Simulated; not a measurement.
# S4TiInCr, r2SCAN: a self-consistent calculation at fixed positions

Program: an electronic-structure code (development build), plane waves with its own PAW datasets. The cell is a known structure type with other elements put in, at an estimated volume. It was generated, and needn't be a real material.

## Input

Lengths are in Å, energies in eV and positions fractional. Keys for the starting density, mixing and convergence are left out.

```yaml
crystal:
  lattice:
    - [3.76525573, 0.0, 0.0]
    - [-1.88262787, 3.26080744, 0.0]
    - [0.0, 0.0, 12.23828271]
  atoms:
    - { symbol: S, position: [0.0, 0.0, 0.342] }
    - { symbol: S, position: [0.3333, 0.6667, 0.102] }
    - { symbol: Ti, position: [0.3333, 0.6667, 0.286] }
    - { symbol: In, position: [0.3333, 0.6667, 0.804] }
    - { symbol: Cr, position: [0.0, 0.0, 0.537] }
    - { symbol: S, position: [0.6667, 0.3333, 0.923] }
    - { symbol: S, position: [0.3333, 0.6667, 0.611] }
kpoints:
  mp_grid: { grid: [6, 6, 2], shift: [0.0, 0.0, 0.0] }
magnetization:
  spin_polarized: false
scf:
  occupations: { method: cold, width: 0.0403 }
  lower_state_search: "off"
hamiltonian:
  pseudopotentials: { kind: paw }
  xc: r2scan
basis:
  ecutwfc: 500
```

## Result

- Free energy: -15124.5542 eV per cell, -2160.6506 eV per atom (its zero depends on the PAW datasets)
- Energy extrapolated to zero smearing: -15124.5524 eV per cell
- Valence electrons: 63
- k-points at the start of the run: 26
- Spin: not polarised

Electrons near each atom are the smooth valence density's integral over a sphere (radii in Å: S 1.32, Ti 1.40, In 1.40, Cr 1.40). The spheres may overlap, only waves up to 11 Å⁻¹ are summed, and the values aren't ionic charges.

| Atom | Electrons |
|---|---|
| S 1 | 5.73 |
| S 2 | 5.17 |
| Ti 3 | 11.25 |
| In 4 | 11.48 |
| Cr 5 | 13.31 |
| S 6 | 5.19 |
| S 7 | 5.56 |

Long-wave Fourier components of the smooth valence density, as its integral over the cell times exp(-iG·r), in electrons:

| h k l | d, Å | Re | Im |
|---|---|---|---|
| 0 0 1 | 12.238 | -9.43 | 1.71 |
| 0 0 2 | 6.119 | -3.59 | 4.67 |
| 0 0 3 | 4.079 | -6.25 | 12.0 |
| 0 1 0 | 3.261 | 0.54 | 16.3 |
| 1 0 0 | 3.261 | 0.54 | -16.3 |
| 1 -1 0 | 3.261 | 0.53 | 16.3 |
| 0 1 1 | 3.151 | -11.6 | -2.26 |
| 0 1 -1 | 3.151 | -13.8 | -0.30 |
| 1 0 1 | 3.151 | -13.8 | 0.30 |
| 1 0 -1 | 3.151 | -11.6 | 2.26 |
| 1 -1 1 | 3.151 | -11.6 | -2.26 |
| 1 -1 -1 | 3.151 | -13.8 | -0.30 |
| 0 0 4 | 3.060 | 3.88 | -22.6 |
| 0 1 2 | 2.878 | 11.2 | -14.9 |

This state isn't known to be the ground state.
